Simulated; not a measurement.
# F8Sc2Li2, PBEsol: a self-consistent calculation at fixed positions

Program: an electronic-structure code (development build), plane waves with its own PAW datasets. The cell is strained, with displaced atoms. It was generated, and needn't be a real material.

## Input

Lengths are in Å, energies in eV and positions fractional. Keys for the starting density, mixing and convergence are left out.

```yaml
crystal:
  lattice:
    - [-0.055364, 4.852106, -0.00526]
    - [4.816896, -0.055364, -0.025257]
    - [2.406312, 2.403691, -5.057793]
  atoms:
    - { symbol: F, position: [0.095891, 0.320406, 0.934537] }
    - { symbol: F, position: [0.834544, 0.979558, 0.395704] }
    - { symbol: F, position: [0.448459, 0.758906, 0.906271] }
    - { symbol: F, position: [0.273453, 0.618557, 0.407317] }
    - { symbol: F, position: [0.900704, 0.671021, 0.062235] }
    - { symbol: F, position: [0.160379, 0.010366, 0.600115] }
    - { symbol: F, position: [0.543993, 0.246209, 0.065618] }
    - { symbol: F, position: [0.755396, 0.369026, 0.5953] }
    - { symbol: Sc, position: [0.879475, 0.650269, 0.737089] }
    - { symbol: Sc, position: [0.147438, 0.380848, 0.224736] }
    - { symbol: Li, position: [0.370658, 0.117846, 0.749129] }
    - { symbol: Li, position: [0.635246, 0.89648, 0.245631] }
kpoints:
  mp_grid: { grid: [4, 4, 4], shift: [0.0, 0.0, 0.5] }
magnetization:
  spin_polarized: false
scf:
  occupations: { method: fermi_dirac, width: 0.1231 }
  lower_state_search: "off"
hamiltonian:
  pseudopotentials: { kind: paw }
  xc: pbesol
basis:
  ecutwfc: 420
```

## Result

- Free energy: -11052.5507 eV per cell, -921.0459 eV per atom (its zero depends on the PAW datasets)
- Energy extrapolated to zero smearing: -11052.5507 eV per cell
- Valence electrons: 84
- k-points at the start of the run: 32
- Spin: not polarised

Electrons near each atom are the smooth valence density's integral over a sphere (radii in Å: F 0.96, Sc 1.40, Li 1.40). The spheres may overlap, only waves up to 11 Å⁻¹ are summed, and the values aren't ionic charges.

| Atom | Electrons |
|---|---|
| F 1 | 6.77 |
| F 2 | 6.78 |
| F 3 | 6.78 |
| F 4 | 6.75 |
| F 5 | 6.77 |
| F 6 | 6.80 |
| F 7 | 6.77 |
| F 8 | 6.75 |
| Sc 9 | 10.26 |
| Sc 10 | 10.13 |
| Li 11 | 4.47 |
| Li 12 | 4.67 |

Long-wave Fourier components of the smooth valence density, as its integral over the cell times exp(-iG·r), in electrons:

| h k l | d, Å | Re | Im |
|---|---|---|---|
| 0 0 1 | 5.042 | 2.84 | 1.16 |
| 1 0 1 | 4.376 | -9.76 | -0.48 |
| 1 0 0 | 4.368 | 11.7 | -0.82 |
| 0 1 1 | 4.363 | -12.7 | -0.86 |
| 0 1 0 | 4.328 | -8.64 | 0.76 |
| 1 -1 0 | 3.458 | -1.49 | 0.73 |
| 1 1 1 | 3.379 | -0.12 | 0.74 |
| 1 -1 -1 | 2.859 | -17.0 | 1.12 |
| 1 -1 1 | 2.844 | 15.1 | -0.69 |
| 1 1 2 | 2.819 | 11.0 | 1.92 |
| 1 1 0 | 2.796 | -9.26 | 1.85 |
| 0 1 2 | 2.770 | -8.62 | -0.29 |
| 1 0 2 | 2.766 | 4.15 | -2.83 |
| 1 0 -1 | 2.760 | -2.08 | -1.66 |

This state isn't known to be the ground state.
